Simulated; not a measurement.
# Sc6Sn2B2, r2SCAN: a self-consistent calculation at fixed positions

Program: an electronic-structure code (development build), plane waves with its own PAW datasets. The cell is strained, with displaced atoms. It was generated, and needn't be a real material.

## Input

Lengths are in Å, energies in eV and positions fractional. Keys for the starting density, mixing and convergence are left out.

```yaml
crystal:
  lattice:
    - [4.44338, 0.176214, -4.473391]
    - [0.055162, 4.494609, -0.121052]
    - [4.469637, -0.06589, 4.499648]
  atoms:
    - { symbol: Sc, position: [0.272325, 0.452299, 0.760697] }
    - { symbol: Sc, position: [0.740537, 0.478745, 0.240445] }
    - { symbol: Sc, position: [0.984184, 0.958317, 0.510709] }
    - { symbol: Sc, position: [0.514026, 0.000453, 0.009222] }
    - { symbol: Sc, position: [0.220751, 0.502433, 0.229569] }
    - { symbol: Sc, position: [0.735615, 0.501276, 0.779997] }
    - { symbol: Sn, position: [0.012576, 0.009723, 0.021564] }
    - { symbol: Sn, position: [0.510577, 0.008871, 0.483777] }
    - { symbol: B, position: [0.988281, 0.518908, 0.522865] }
    - { symbol: B, position: [0.482802, 0.488741, 0.039312] }
kpoints:
  mp_grid: { grid: [3, 4, 3], shift: [0.5, 0.5, 0.0] }
magnetization:
  spin_polarized: false
scf:
  occupations: { method: methfessel_paxton, width: 0.1139 }
  lower_state_search: "off"
hamiltonian:
  pseudopotentials: { kind: paw }
  xc: r2scan
basis:
  ecutwfc: 500
```

## Result

- Free energy: -25238.1279 eV per cell, -2523.8128 eV per atom (its zero depends on the PAW datasets)
- Energy extrapolated to zero smearing: -25238.1286 eV per cell
- Valence electrons: 100
- k-points at the start of the run: 18
- Spin: not polarised

Electrons near each atom are the smooth valence density's integral over a sphere (radii in Å: Sc 1.40, Sn 1.40, B 1.15). The spheres may overlap, only waves up to 11 Å⁻¹ are summed, and the values aren't ionic charges.

| Atom | Electrons |
|---|---|
| Sc 1 | 9.73 |
| Sc 2 | 9.88 |
| Sc 3 | 9.84 |
| Sc 4 | 9.81 |
| Sc 5 | 9.87 |
| Sc 6 | 9.73 |
| Sn 7 | 12.50 |
| Sn 8 | 12.42 |
| B 9 | 3.08 |
| B 10 | 3.35 |

Long-wave Fourier components of the smooth valence density, as its integral over the cell times exp(-iG·r), in electrons:

| h k l | d, Å | Re | Im |
|---|---|---|---|
| 0 0 1 | 6.341 | 4.08 | -3.20 |
| 1 0 0 | 6.298 | -1.03 | 1.73 |
| 0 1 0 | 4.489 | 0.32 | -2.37 |
| 1 0 -1 | 4.482 | 0.01 | -0.34 |
| 1 0 1 | 4.455 | 0.22 | -2.91 |
| 1 1 0 | 3.755 | -0.86 | 3.63 |
| 0 1 -1 | 3.700 | -3.95 | -0.95 |
| 0 1 1 | 3.629 | -2.09 | -4.20 |
| 1 -1 0 | 3.563 | 1.83 | -1.76 |
| 1 1 -1 | 3.261 | 8.05 | -3.35 |
| 1 1 1 | 3.202 | 7.53 | -5.00 |
| 0 0 2 | 3.171 | 7.48 | -2.70 |
| 2 0 0 | 3.149 | 7.86 | -4.22 |
| 1 -1 1 | 3.123 | 7.89 | 6.38 |

This state isn't known to be the ground state.
